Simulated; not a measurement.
# Mg3Na3Ge3, r2SCAN: a self-consistent calculation at fixed positions

Program: an electronic-structure code (development build), plane waves with its own PAW datasets. The cell is a known structure type with other elements put in, then strained and with its atoms displaced. It was generated, and needn't be a real material.

## Input

Lengths are in Å, energies in eV and positions fractional. Keys for the starting density, mixing and convergence are left out.

```yaml
crystal:
  lattice:
    - [6.691269, 0.013334, 0.135471]
    - [-3.334087, 5.58816, -0.128011]
    - [0.080051, -0.041127, 3.685567]
  atoms:
    - { symbol: Mg, position: [0.407587, 0.989359, 0.00021] }
    - { symbol: Mg, position: [0.581598, 0.601231, 0.980905] }
    - { symbol: Mg, position: [0.011084, 0.426587, 0.029545] }
    - { symbol: Na, position: [0.754151, 0.004095, 0.485623] }
    - { symbol: Na, position: [0.252593, 0.254758, 0.513819] }
    - { symbol: Na, position: [0.98325, 0.741072, 0.541723] }
    - { symbol: Ge, position: [0.658653, 0.332888, 0.505251] }
    - { symbol: Ge, position: [0.319995, 0.650581, 0.506283] }
    - { symbol: Ge, position: [0.013323, 0.005818, 0.987288] }
kpoints:
  mp_grid: { grid: [3, 3, 5], shift: [0.5, 0.5, 0.0] }
magnetization:
  spin_polarized: false
scf:
  occupations: { method: fermi_dirac, width: 0.0218 }
  lower_state_search: "off"
hamiltonian:
  pseudopotentials: { kind: paw }
  xc: r2scan
basis:
  ecutwfc: 500
```

## Result

- Free energy: -23148.6781 eV per cell, -2572.0753 eV per atom (its zero depends on the PAW datasets)
- Energy extrapolated to zero smearing: -23148.6751 eV per cell
- Valence electrons: 99
- k-points at the start of the run: 23
- Spin: not polarised

Electrons near each atom are the smooth valence density's integral over a sphere (radii in Å: Mg 1.40, Na 1.40, Ge 1.40). The spheres may overlap, only waves up to 11 Å⁻¹ are summed, and the values aren't ionic charges.

| Atom | Electrons |
|---|---|
| Mg 1 | 9.14 |
| Mg 2 | 9.15 |
| Mg 3 | 9.16 |
| Na 4 | 8.88 |
| Na 5 | 9.04 |
| Na 6 | 8.99 |
| Ge 7 | 13.23 |
| Ge 8 | 13.32 |
| Ge 9 | 13.35 |

Long-wave Fourier components of the smooth valence density, as its integral over the cell times exp(-iG·r), in electrons:

| h k l | d, Å | Re | Im |
|---|---|---|---|
| 1 0 0 | 5.752 | 2.26 | -2.14 |
| 1 -1 0 | 5.728 | 2.71 | 0.56 |
| 0 1 0 | 5.594 | 0.22 | 0.51 |
| 0 0 1 | 3.683 | -9.20 | 2.99 |
| 2 -1 0 | 3.343 | 15.5 | 0.43 |
| 1 1 0 | 3.264 | 13.2 | 1.15 |
| 1 -2 0 | 3.250 | 15.4 | -1.54 |
| 1 -1 1 | 3.166 | 10.1 | 3.46 |
| 1 0 1 | 3.137 | 8.56 | -1.75 |
| 0 1 -1 | 3.107 | 12.0 | 1.97 |
| 1 0 -1 | 3.067 | 7.13 | -1.86 |
| 0 1 1 | 3.045 | 7.27 | 2.32 |
| 1 -1 -1 | 3.033 | 4.01 | -2.85 |
| 2 0 0 | 2.876 | 6.01 | -1.53 |

This state isn't known to be the ground state.
